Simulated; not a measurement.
# N, a composed functional: a self-consistent calculation at fixed positions

Program: an electronic-structure code (development build), plane waves with its own PAW datasets. The system is an isolated atom, molecule or cluster in a periodic box.

## Input

Lengths are in Å, energies in eV and positions fractional. Keys for the starting density, mixing and convergence are left out.

```yaml
crystal:
  lattice:
    - [9.74501, 0.0, 0.0]
    - [0.0, 11.261303, 0.0]
    - [0.0, 0.0, 8.390214]
  atoms:
    - { symbol: "N", position: [0.735317, 0.201895, 0.834502] }
kpoints:
  mp_grid: { grid: [1, 1, 1], shift: [0.0, 0.0, 0.0] }
magnetization:
  spin_polarized: false
scf:
  occupations: { method: fermi_dirac }
  lower_state_search: "off"
hamiltonian:
  pseudopotentials: { kind: paw }
  xc:
    exchange: { pbe: { weight: 1.0, kappa: 0.987, mu: 0.1218 } }
    correlation: lyp
basis:
  ecutwfc: 420
```

## Result

- Free energy: -370.0732 eV per cell, -370.0732 eV per atom (its zero depends on the PAW datasets)
- Energy extrapolated to zero smearing: -369.8653 eV per cell
- Valence electrons: 5
- k-points at the start of the run: 1
- Spin: not polarised

Electrons near each atom are the smooth valence density's integral over a sphere (radii in Å: N 1.02). The spheres may overlap, only waves up to 11 Å⁻¹ are summed, and the values aren't ionic charges.

| Atom | Electrons |
|---|---|
| N 1 | 3.97 |

Long-wave Fourier components of the smooth valence density, as its integral over the cell times exp(-iG·r), in electrons:

| h k l | d, Å | Re | Im |
|---|---|---|---|
| 0 1 0 | 11.261 | 1.43 | -4.59 |
| 1 0 0 | 9.745 | -0.44 | 4.73 |
| 0 0 1 | 8.390 | 2.37 | 4.03 |
| 1 1 0 | 7.369 | 4.23 | 1.76 |
| 1 -1 0 | 7.369 | -4.48 | 0.95 |
| 0 1 1 | 6.728 | 4.39 | -1.02 |
| 0 1 -1 | 6.728 | -3.03 | -3.33 |
| 1 0 1 | 6.358 | -4.03 | 1.89 |
| 1 0 -1 | 6.358 | 3.61 | 2.60 |
| 0 2 0 | 5.631 | -3.55 | -2.45 |
| 1 1 1 | 5.537 | 0.58 | 4.26 |
| 1 1 -1 | 5.537 | 3.43 | -2.58 |
| 1 -1 1 | 5.537 | -2.90 | -3.17 |
| 1 -1 -1 | 5.537 | -1.35 | 4.08 |

This state isn't known to be the ground state.
